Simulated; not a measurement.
# Ho2Se2Pb2, PBE: a self-consistent calculation at fixed positions

Program: an electronic-structure code (development build), plane waves with its own PAW datasets. The cell is a known structure type with other elements put in, then strained and with its atoms displaced. It was generated, and needn't be a real material.

## Input

Lengths are in Å, energies in eV and positions fractional. Keys for the starting density, mixing and convergence are left out.

```yaml
crystal:
  lattice:
    - [4.707785, 0.038354, -0.028846]
    - [-2.320677, 4.143167, -0.00657]
    - [-0.047406, -0.039836, 7.809171]
  atoms:
    - { symbol: Ho, position: [0.990238, 0.017634, 0.962273] }
    - { symbol: Ho, position: [0.982484, 0.017314, 0.464529] }
    - { symbol: Se, position: [0.338762, 0.663867, 0.256037] }
    - { symbol: Se, position: [0.664397, 0.324332, 0.738227] }
    - { symbol: Pb, position: [0.334921, 0.639439, 0.665648] }
    - { symbol: Pb, position: [0.668648, 0.313555, 0.170857] }
kpoints:
  mp_grid: { grid: [4, 4, 3], shift: [0.0, 0.5, 0.5] }
magnetization:
  spin_polarized: false
scf:
  occupations: { method: fermi_dirac }
  lower_state_search: "off"
hamiltonian:
  pseudopotentials: { kind: paw }
  xc: pbe
basis:
  ecutwfc: 420
```

## Result

- Free energy: -57387.1626 eV per cell, -9564.5271 eV per atom (its zero depends on the PAW datasets)
- Energy extrapolated to zero smearing: -57386.4858 eV per cell
- Valence electrons: 102
- k-points at the start of the run: 24
- Spin: not polarised

Electrons near each atom are the smooth valence density's integral over a sphere (radii in Å: Ho 1.40, Se 1.40, Pb 1.40). The spheres may overlap, only waves up to 11 Å⁻¹ are summed, and the values aren't ionic charges.

| Atom | Electrons |
|---|---|
| Ho 1 | 18.95 |
| Ho 2 | 18.98 |
| Se 3 | 15.03 |
| Se 4 | 15.05 |
| Pb 5 | 12.21 |
| Pb 6 | 12.18 |

Long-wave Fourier components of the smooth valence density, as its integral over the cell times exp(-iG·r), in electrons:

| h k l | d, Å | Re | Im |
|---|---|---|---|
| 0 0 1 | 7.808 | -2.10 | 0.03 |
| 0 1 0 | 4.162 | 9.73 | -5.58 |
| 1 0 0 | 4.126 | 9.08 | 3.04 |
| 1 -1 0 | 4.069 | 9.66 | 8.39 |
| 0 0 2 | 3.904 | -6.33 | -2.95 |
| 0 1 -1 | 3.688 | -6.23 | -6.17 |
| 1 0 -1 | 3.671 | 7.97 | 6.16 |
| 0 1 1 | 3.658 | 9.92 | -7.90 |
| 1 0 1 | 3.625 | -6.14 | 6.81 |
| 1 -1 -1 | 3.617 | -8.03 | -9.39 |
| 1 -1 1 | 3.601 | 7.34 | -6.42 |
| 0 1 -2 | 2.862 | 38.8 | -19.6 |
| 1 0 -2 | 2.858 | 37.1 | -16.4 |
| 0 1 2 | 2.833 | 35.5 | 16.6 |

This state isn't known to be the ground state.
